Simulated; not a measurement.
# S5Cd2Zn2, r2SCAN: a self-consistent calculation at fixed positions

Program: an electronic-structure code (development build), plane waves with its own PAW datasets. The cell is a known structure type with other elements put in, at an estimated volume. It was generated, and needn't be a real material.

## Input

Lengths are in Å, energies in eV and positions fractional. Keys for the starting density, mixing and convergence are left out.

```yaml
crystal:
  lattice:
    - [3.84626, 0.0, 0.0]
    - [-1.92313, 3.330961, 0.0]
    - [-1.92313, 1.11032, 15.408347]
  atoms:
    - { symbol: S, position: [0.607, 0.393, 0.821] }
    - { symbol: S, position: [0.469, 0.531, 0.407] }
    - { symbol: S, position: [0.744, 0.256, 0.232] }
    - { symbol: S, position: [0.005, 0.995, 0.015] }
    - { symbol: S, position: [0.868, 0.132, 0.604] }
    - { symbol: Cd, position: [0.106, 0.894, 0.318] }
    - { symbol: Cd, position: [0.921, 0.079, 0.763] }
    - { symbol: Zn, position: [0.691, 0.309, 0.073] }
    - { symbol: Zn, position: [0.521, 0.479, 0.563] }
kpoints:
  mp_grid: { grid: [5, 5, 2], shift: [0.0, 0.0, 0.5] }
magnetization:
  spin_polarized: false
scf:
  occupations: { method: fermi_dirac }
  lower_state_search: "off"
hamiltonian:
  pseudopotentials: { kind: paw }
  xc: r2scan
basis:
  ecutwfc: 500
```

## Result

- Free energy: -27721.0383 eV per cell, -3080.1154 eV per atom (its zero depends on the PAW datasets)
- Energy extrapolated to zero smearing: -27720.9439 eV per cell
- Valence electrons: 94
- k-points at the start of the run: 15
- Spin: not polarised

Electrons near each atom are the smooth valence density's integral over a sphere (radii in Å: S 1.32, Cd 1.40, Zn 1.40). The spheres may overlap, only waves up to 11 Å⁻¹ are summed, and the values aren't ionic charges.

| Atom | Electrons |
|---|---|
| S 1 | 5.40 |
| S 2 | 5.28 |
| S 3 | 5.28 |
| S 4 | 5.22 |
| S 5 | 5.50 |
| Cd 6 | 18.80 |
| Cd 7 | 19.00 |
| Zn 8 | 11.24 |
| Zn 9 | 11.46 |

Long-wave Fourier components of the smooth valence density, as its integral over the cell times exp(-iG·r), in electrons:

| h k l | d, Å | Re | Im |
|---|---|---|---|
| 0 0 1 | 15.408 | -7.32 | 0.27 |
| 0 0 2 | 7.704 | -15.7 | 1.99 |
| 0 0 3 | 5.136 | 11.3 | -10.6 |
| 0 0 4 | 3.852 | 10.1 | -41.2 |
| 0 1 0 | 3.322 | 11.5 | -14.0 |
| 1 0 0 | 3.322 | 11.5 | 14.0 |
| 1 -1 -1 | 3.322 | 11.5 | -14.0 |
| 0 1 1 | 3.297 | 16.4 | -9.33 |
| 1 0 -1 | 3.297 | 16.4 | 9.33 |
| 1 -1 0 | 3.297 | 16.4 | -9.33 |
| 0 1 -1 | 3.201 | -7.53 | -10.9 |
| 1 0 1 | 3.201 | -7.53 | 10.9 |
| 1 -1 -2 | 3.201 | -7.53 | -10.9 |
| 0 1 2 | 3.134 | -37.6 | 10.9 |

This state isn't known to be the ground state.
